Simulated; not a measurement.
# BI, PBE: a self-consistent calculation at fixed positions

Program: an electronic-structure code (development build), plane waves with its own PAW datasets. The system is an isolated atom, molecule or cluster in a periodic box.

## Input

Lengths are in Å, energies in eV and positions fractional. Keys for the starting density, mixing and convergence are left out.

```yaml
crystal:
  lattice:
    - [11.355974, 0.0, 0.0]
    - [0.0, 11.996404, 0.0]
    - [0.0, 0.0, 12.395477]
  atoms:
    - { symbol: B, position: [0.495596541, 0.529928158, 0.430254341], spin: 1.0 }
    - { symbol: I, position: [0.504403459, 0.470071842, 0.569745659], spin: 1.0 }
kpoints:
  mp_grid: { grid: [1, 1, 1], shift: [0.0, 0.0, 0.0] }
magnetization:
  spin_polarized: true
scf:
  occupations: { method: methfessel_paxton, width: 0.1969 }
hamiltonian:
  pseudopotentials: { kind: paw }
  xc: pbe
basis:
  ecutwfc: 420
```

## Result

- Free energy: -7664.6193 eV per cell, -3832.3096 eV per atom (its zero depends on the PAW datasets)
- Energy extrapolated to zero smearing: -7664.6193 eV per cell
- Valence electrons: 20
- k-points at the start of the run: 1
- Spin: collinear, with every site's spin moment under 0.01 μB

Electrons near each atom are the smooth valence density's integral over a sphere (radii in Å: B 1.15, I 1.40). The spheres may overlap, only waves up to 11 Å⁻¹ are summed, and the values aren't ionic charges.

| Atom | Electrons |
|---|---|
| B 1 | 2.58 |
| I 2 | 15.33 |

Long-wave Fourier components of the smooth valence density, as its integral over the cell times exp(-iG·r), in electrons:

| h k l | d, Å | Re | Im |
|---|---|---|---|
| 0 0 1 | 12.396 | -17.3 | 5.50 |
| 0 1 0 | 11.996 | -18.8 | -2.41 |
| 1 0 0 | 11.356 | -19.1 | 0.35 |
| 0 1 1 | 8.620 | 17.9 | -3.10 |
| 0 1 -1 | 8.620 | 14.8 | 7.39 |
| 1 0 1 | 8.373 | 16.3 | -5.62 |
| 1 0 -1 | 8.373 | 16.8 | 4.99 |
| 1 1 0 | 8.247 | 18.1 | 1.99 |
| 1 -1 0 | 8.247 | 17.9 | -2.67 |
| 1 1 1 | 6.866 | -17.0 | 3.32 |
| 1 1 -1 | 6.866 | -14.5 | -6.86 |
| 1 -1 1 | 6.866 | -13.9 | 7.42 |
| 1 -1 -1 | 6.866 | -17.2 | -2.67 |
| 0 0 2 | 6.198 | 10.8 | -9.24 |

This state isn't known to be the ground state.
